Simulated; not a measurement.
# Pu2N2, r2SCAN: a self-consistent calculation at fixed positions

Program: an electronic-structure code (development build), plane waves with its own PAW datasets. The cell is a known structure type with other elements put in, at an estimated volume. It was generated, and needn't be a real material.

## Input

Lengths are in Å, energies in eV and positions fractional. Keys for the starting density, mixing and convergence are left out.

```yaml
crystal:
  lattice:
    - [2.49343991, 2.49343991, 0.0]
    - [-2.49343991, 2.49343991, 0.0]
    - [0.0, 0.0, 4.98687981]
  atoms:
    - { symbol: Pu, position: [0.0, 0.0, 0.0], spin: 5.0 }
    - { symbol: Pu, position: [0.5, 0.5, 0.5], spin: -5.0 }
    - { symbol: "N", position: [0.0, 0.0, 0.5] }
    - { symbol: "N", position: [0.5, 0.5, 0.0] }
kpoints:
  mp_grid: { grid: [5, 5, 4], shift: [0.5, 0.5, 0.5] }
magnetization:
  spin_polarized: true
scf:
  occupations: { method: gaussian, width: 0.0402 }
hamiltonian:
  pseudopotentials: { kind: paw }
  xc: r2scan
basis:
  ecutwfc: 500
```

## Result

- Free energy: -30932.8429 eV per cell, -7733.2107 eV per atom (its zero depends on the PAW datasets)
- Energy extrapolated to zero smearing: -30932.8418 eV per cell
- Valence electrons: 42
- k-points at the start of the run: 50 (the crystal's symmetry wasn't imposed)
- Spin: collinear
- Total spin moment of the cell: about 9.9 μB

Electrons near each atom are the smooth valence density's integral over a sphere (radii in Å: Pu 1.40, N 1.02). The spheres may overlap, only waves up to 11 Å⁻¹ are summed, and the values aren't ionic charges. The spin moments are the program's own, from other spheres that don't overlap.

| Atom | Electrons | Spin moment, μB |
|---|---|---|
| Pu 1 | 13.33 | 4.38 |
| Pu 2 | 13.31 | 4.34 |
| N 3 | 4.88 | -0.20 |
| N 4 | 4.87 | -0.28 |

Long-wave Fourier components of the smooth valence density, as the integral over the cell of the density times exp(-iG·r), in electrons:

| h k l | d, Å | Re | Im |
|---|---|---|---|
| 0 1 1 | 2.879 | 7.31 | 0.00 |
| 0 1 -1 | 2.879 | 7.31 | 0.00 |
| 1 0 1 | 2.879 | 7.31 | 0.00 |
| 1 0 -1 | 2.879 | 7.31 | 0.00 |
| 1 1 0 | 2.493 | 17.1 | 0.00 |
| 1 -1 0 | 2.493 | 17.1 | 0.00 |
| 0 0 2 | 2.493 | 17.1 | 0.00 |
| 0 1 2 | 2.036 | 0.04 | 0.00 |
| 0 1 -2 | 2.036 | 0.04 | 0.00 |
| 1 0 2 | 2.036 | 0.04 | 0.00 |
| 1 0 -2 | 2.036 | 0.04 | 0.00 |
| 0 2 0 | 1.763 | 7.74 | 0.00 |
| 2 0 0 | 1.763 | 7.73 | 0.00 |
| 1 1 2 | 1.763 | 7.77 | 0.00 |

This state isn't known to be the ground state. An open f shell has many self-consistent states, and a run often ends in a higher one.
